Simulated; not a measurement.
# Se2Lu2O2, PBE: a self-consistent calculation at fixed positions

Program: an electronic-structure code (development build), plane waves with its own PAW datasets. The cell is a known structure type with other elements put in, then strained and with its atoms displaced. It was generated, and needn't be a real material.

## Input

Lengths are in Å, energies in eV and positions fractional. Keys for the starting density, mixing and convergence are left out.

```yaml
crystal:
  lattice:
    - [3.939928, 0.001806, 0.010106]
    - [-1.9684, 3.368727, -0.014828]
    - [-1.948569, 1.098992, 8.077278]
  atoms:
    - { symbol: Se, position: [0.400716, 0.614711, 0.179177] }
    - { symbol: Se, position: [0.60713, 0.380894, 0.821234] }
    - { symbol: Lu, position: [0.492749, 0.495394, 0.496454] }
    - { symbol: O, position: [0.163812, 0.82975, 0.500913] }
    - { symbol: O, position: [0.834481, 0.152065, 0.506748] }
    - { symbol: Lu, position: [0.000972, 0.992634, 0.006778] }
kpoints:
  mp_grid: { grid: [5, 5, 3], shift: [0.0, 0.5, 0.5] }
magnetization:
  spin_polarized: false
scf:
  occupations: { method: fermi_dirac }
  lower_state_search: "off"
hamiltonian:
  pseudopotentials: { kind: paw }
  xc: pbe
basis:
  ecutwfc: 420
```

## Result

- Free energy: -41542.0709 eV per cell, -6923.6785 eV per atom (its zero depends on the PAW datasets)
- Energy extrapolated to zero smearing: -41541.9914 eV per cell
- Valence electrons: 94
- k-points at the start of the run: 38
- Spin: not polarised

Electrons near each atom are the smooth valence density's integral over a sphere (radii in Å: Se 1.40, Lu 1.40, O 0.95). The spheres may overlap, only waves up to 11 Å⁻¹ are summed, and the values aren't ionic charges.

| Atom | Electrons |
|---|---|
| Se 1 | 15.35 |
| Se 2 | 15.25 |
| Lu 3 | 23.19 |
| O 4 | 5.52 |
| O 5 | 5.52 |
| Lu 6 | 23.06 |

Long-wave Fourier components of the smooth valence density, as its integral over the cell times exp(-iG·r), in electrons:

| h k l | d, Å | Re | Im |
|---|---|---|---|
| 0 0 1 | 8.085 | 1.39 | -1.24 |
| 0 0 2 | 4.043 | 33.7 | -1.25 |
| 1 0 0 | 3.370 | -13.8 | -0.47 |
| 1 -1 -1 | 3.364 | -14.3 | 0.51 |
| 0 1 0 | 3.340 | -12.3 | 0.38 |
| 1 -1 0 | 3.280 | 36.0 | -0.56 |
| 1 0 -1 | 3.275 | 36.0 | 0.82 |
| 0 1 1 | 3.242 | 37.5 | 0.92 |
| 1 0 1 | 2.969 | 10.1 | 0.93 |
| 1 -1 -2 | 2.956 | 10.6 | 0.77 |
| 0 1 -1 | 2.953 | 9.17 | 0.92 |
| 1 -1 1 | 2.794 | 23.8 | -3.29 |
| 1 0 -2 | 2.784 | 24.1 | 1.06 |
| 0 1 2 | 2.760 | 24.6 | -1.58 |

This state isn't known to be the ground state.
